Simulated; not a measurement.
# Sn2Ag2Br2N2, a composed functional: a self-consistent calculation at fixed positions

Program: an electronic-structure code (development build), plane waves with its own PAW datasets. The cell is a known structure type with other elements put in, at an estimated volume. It was generated, and needn't be a real material.

## Input

Lengths are in Å, energies in eV and positions fractional. Keys for the starting density, mixing and convergence are left out.

```yaml
crystal:
  lattice:
    - [3.96288, 0.0, 0.0]
    - [0.0, 3.96288, 0.0]
    - [0.0, 0.0, 11.019613]
  atoms:
    - { symbol: Sn, position: [0.25, 0.25, 0.8912] }
    - { symbol: Sn, position: [0.75, 0.75, 0.1088] }
    - { symbol: Ag, position: [0.25, 0.25, 0.3447] }
    - { symbol: Ag, position: [0.75, 0.75, 0.6553] }
    - { symbol: Br, position: [0.25, 0.25, 0.596] }
    - { symbol: Br, position: [0.75, 0.75, 0.404] }
    - { symbol: "N", position: [0.75, 0.25, 0.0] }
    - { symbol: "N", position: [0.25, 0.75, 0.0] }
kpoints:
  mp_grid: { grid: [5, 5, 2], shift: [0.0, 0.0, 0.0] }
magnetization:
  spin_polarized: false
scf:
  occupations: { method: fermi_dirac }
  lower_state_search: "off"
hamiltonian:
  pseudopotentials: { kind: paw }
  xc: { exchange: pbe, correlation: lyp }
basis:
  ecutwfc: 420
```

## Result

- Free energy: -33548.2598 eV per cell, -4193.5325 eV per atom (its zero depends on the PAW datasets)
- Energy extrapolated to zero smearing: -33548.1961 eV per cell
- Valence electrons: 90
- k-points at the start of the run: 12
- Spin: not polarised

Electrons near each atom are the smooth valence density's integral over a sphere (radii in Å: Sn 1.40, Ag 1.40, Br 1.40, N 1.02). The spheres may overlap, only waves up to 11 Å⁻¹ are summed, and the values aren't ionic charges.

| Atom | Electrons |
|---|---|
| Sn 1 | 12.18 |
| Sn 2 | 12.18 |
| Ag 3 | 17.88 |
| Ag 4 | 17.88 |
| Br 5 | 6.11 |
| Br 6 | 6.11 |
| N 7 | 4.67 |
| N 8 | 4.67 |

Long-wave Fourier components of the smooth valence density, as its integral over the cell times exp(-iG·r), in electrons:

| h k l | d, Å | Re | Im |
|---|---|---|---|
| 0 0 1 | 11.020 | -0.97 | 0.00 |
| 0 0 2 | 5.510 | 5.28 | 0.00 |
| 0 1 1 | 3.729 | -7.23 | 0.00 |
| 0 1 -1 | 3.729 | 7.23 | 0.00 |
| 1 0 1 | 3.729 | -7.23 | 0.00 |
| 1 0 -1 | 3.729 | 7.23 | 0.00 |
| 0 0 3 | 3.673 | 28.9 | 0.00 |
| 0 1 2 | 3.217 | 35.4 | 0.00 |
| 0 1 -2 | 3.217 | -35.4 | 0.00 |
| 1 0 2 | 3.217 | 35.4 | 0.00 |
| 1 0 -2 | 3.217 | -35.4 | 0.00 |
| 1 1 0 | 2.802 | -37.9 | 0.00 |
| 1 -1 0 | 2.802 | 37.9 | 0.00 |
| 0 0 4 | 2.755 | -28.4 | 0.00 |

This state isn't known to be the ground state.
